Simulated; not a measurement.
# Br4Be2, Hartree-Fock: a self-consistent calculation at fixed positions

Program: an electronic-structure code (development build), plane waves with its own PAW datasets. The cell is a known structure type with other elements put in, then strained and with its atoms displaced. It was generated, and needn't be a real material.

## Input

Lengths are in Å, energies in eV and positions fractional. Keys for the starting density, mixing and convergence are left out.

```yaml
crystal:
  lattice:
    - [1.887986, 3.207399, -0.011517]
    - [-1.856367, 3.189144, -0.021414]
    - [0.031196, -0.059931, 11.601582]
  atoms:
    - { symbol: Br, position: [0.326067, 0.333874, 0.99965] }
    - { symbol: Br, position: [0.658822, 0.672256, 0.497147] }
    - { symbol: Be, position: [0.332456, 0.311179, 0.375148] }
    - { symbol: Be, position: [0.663191, 0.65815, 0.876141] }
    - { symbol: Br, position: [0.989091, 0.014273, 0.248403] }
    - { symbol: Br, position: [0.012258, 0.00817, 0.750361] }
kpoints:
  mp_grid: { grid: [4, 4, 1], shift: [0, 0, 0] }
magnetization:
  spin_polarized: false
scf:
  occupations: { method: fermi_dirac }
hamiltonian:
  pseudopotentials: { kind: paw }
  xc: hf
basis:
  ecutwfc: 420
```

## Result

The hybrid ran on the mesh above. Its free energy and density were then corrected to a 6×6×2 mesh, by adding the change that a PBE run showed between the two meshes.

- Free energy: -11159.8290 eV per cell, -1859.9715 eV per atom (its zero depends on the PAW datasets)
- Valence electrons: 32
- k-points at the start of the run: 10
- Spin: not polarised

Electrons near each atom are the smooth valence density's integral over a sphere (radii in Å: Br 1.40, Be 1.31). The spheres may overlap, only waves up to 11 Å⁻¹ are summed, and the values aren't ionic charges.

| Atom | Electrons |
|---|---|
| Br 1 | 6.15 |
| Br 2 | 6.15 |
| Be 3 | 1.14 |
| Be 4 | 1.12 |
| Br 5 | 6.15 |
| Br 6 | 6.15 |

Long-wave Fourier components of the smooth valence density, as its integral over the cell times exp(-iG·r), in electrons:

| h k l | d, Å | Re | Im |
|---|---|---|---|
| 0 0 1 | 11.601 | 0.09 | -0.11 |
| 0 0 2 | 5.801 | -0.01 | 2.49 |
| 0 0 3 | 3.867 | -0.13 | -0.18 |
| 1 0 0 | 3.245 | 2.87 | -0.20 |
| 0 1 0 | 3.217 | 2.98 | -0.46 |
| 1 1 0 | 3.198 | 2.72 | -0.65 |
| 1 0 -1 | 3.126 | 0.17 | -4.97 |
| 1 0 1 | 3.125 | 0.41 | -4.92 |
| 0 1 -1 | 3.108 | 0.33 | -4.94 |
| 0 1 1 | 3.093 | -0.59 | -4.92 |
| 1 1 -1 | 3.091 | -0.67 | 4.78 |
| 1 1 1 | 3.075 | 0.58 | 4.82 |
| 0 0 4 | 2.900 | 10.2 | 0.31 |
| 1 0 -2 | 2.833 | -7.65 | 0.18 |

This state isn't known to be the ground state.
